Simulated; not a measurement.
# ZrCo3B2, r2SCAN: a self-consistent calculation at fixed positions

Program: an electronic-structure code (development build), plane waves with its own PAW datasets. The cell is strained, with displaced atoms. It was generated, and needn't be a real material.

## Input

Lengths are in Å, energies in eV and positions fractional. Keys for the starting density, mixing and convergence are left out.

```yaml
crystal:
  lattice:
    - [2.486454, 4.279105, 0.021146]
    - [-2.474611, 4.272268, 0.042743]
    - [-0.013514, 0.023082, 3.104994]
  atoms:
    - { symbol: Zr, position: [0.99764, 0.011996, 0.996901] }
    - { symbol: Co, position: [0.50497, 0.493123, 0.500513] }
    - { symbol: Co, position: [0.498996, 0.007567, 0.495204] }
    - { symbol: Co, position: [0.000776, 0.492661, 0.501758] }
    - { symbol: B, position: [0.326477, 0.353726, 0.984629] }
    - { symbol: B, position: [0.673006, 0.673445, 0.990275] }
kpoints:
  mp_grid: { grid: [4, 4, 6], shift: [0.0, 0.5, 0.5] }
magnetization:
  spin_polarized: false
scf:
  occupations: { method: fermi_dirac }
  lower_state_search: "off"
hamiltonian:
  pseudopotentials: { kind: paw }
  xc: r2scan
basis:
  ecutwfc: 500
```

## Result

- Free energy: -19905.3250 eV per cell, -3317.5542 eV per atom (its zero depends on the PAW datasets)
- Energy extrapolated to zero smearing: -19905.2718 eV per cell
- Valence electrons: 69
- k-points at the start of the run: 48
- Spin: not polarised

Electrons near each atom are the smooth valence density's integral over a sphere (radii in Å: Zr 1.40, Co 1.39, B 1.15). The spheres may overlap, only waves up to 11 Å⁻¹ are summed, and the values aren't ionic charges.

| Atom | Electrons |
|---|---|
| Zr 1 | 9.86 |
| Co 2 | 17.39 |
| Co 3 | 17.33 |
| Co 4 | 17.41 |
| B 5 | 2.97 |
| B 6 | 2.91 |

Long-wave Fourier components of the smooth valence density, as its integral over the cell times exp(-iG·r), in electrons:

| h k l | d, Å | Re | Im |
|---|---|---|---|
| 1 0 0 | 4.296 | -8.27 | 0.41 |
| 0 1 0 | 4.286 | -8.58 | -2.44 |
| 1 1 0 | 4.275 | -8.40 | -0.15 |
| 0 0 1 | 3.105 | -29.7 | 0.17 |
| 0 1 1 | 2.532 | 15.0 | 0.79 |
| 1 1 1 | 2.530 | 15.1 | -0.07 |
| 1 0 -1 | 2.517 | 15.1 | -0.61 |
| 1 0 1 | 2.516 | 15.1 | 0.28 |
| 0 1 -1 | 2.497 | 14.8 | 1.82 |
| 1 1 -1 | 2.494 | 14.9 | -0.59 |
| 1 -1 0 | 2.481 | -5.00 | -0.28 |
| 2 1 0 | 2.474 | -4.99 | -0.97 |
| 1 2 0 | 2.468 | -5.03 | 0.40 |
| 2 0 0 | 2.148 | 33.2 | -0.48 |

This state isn't known to be the ground state.
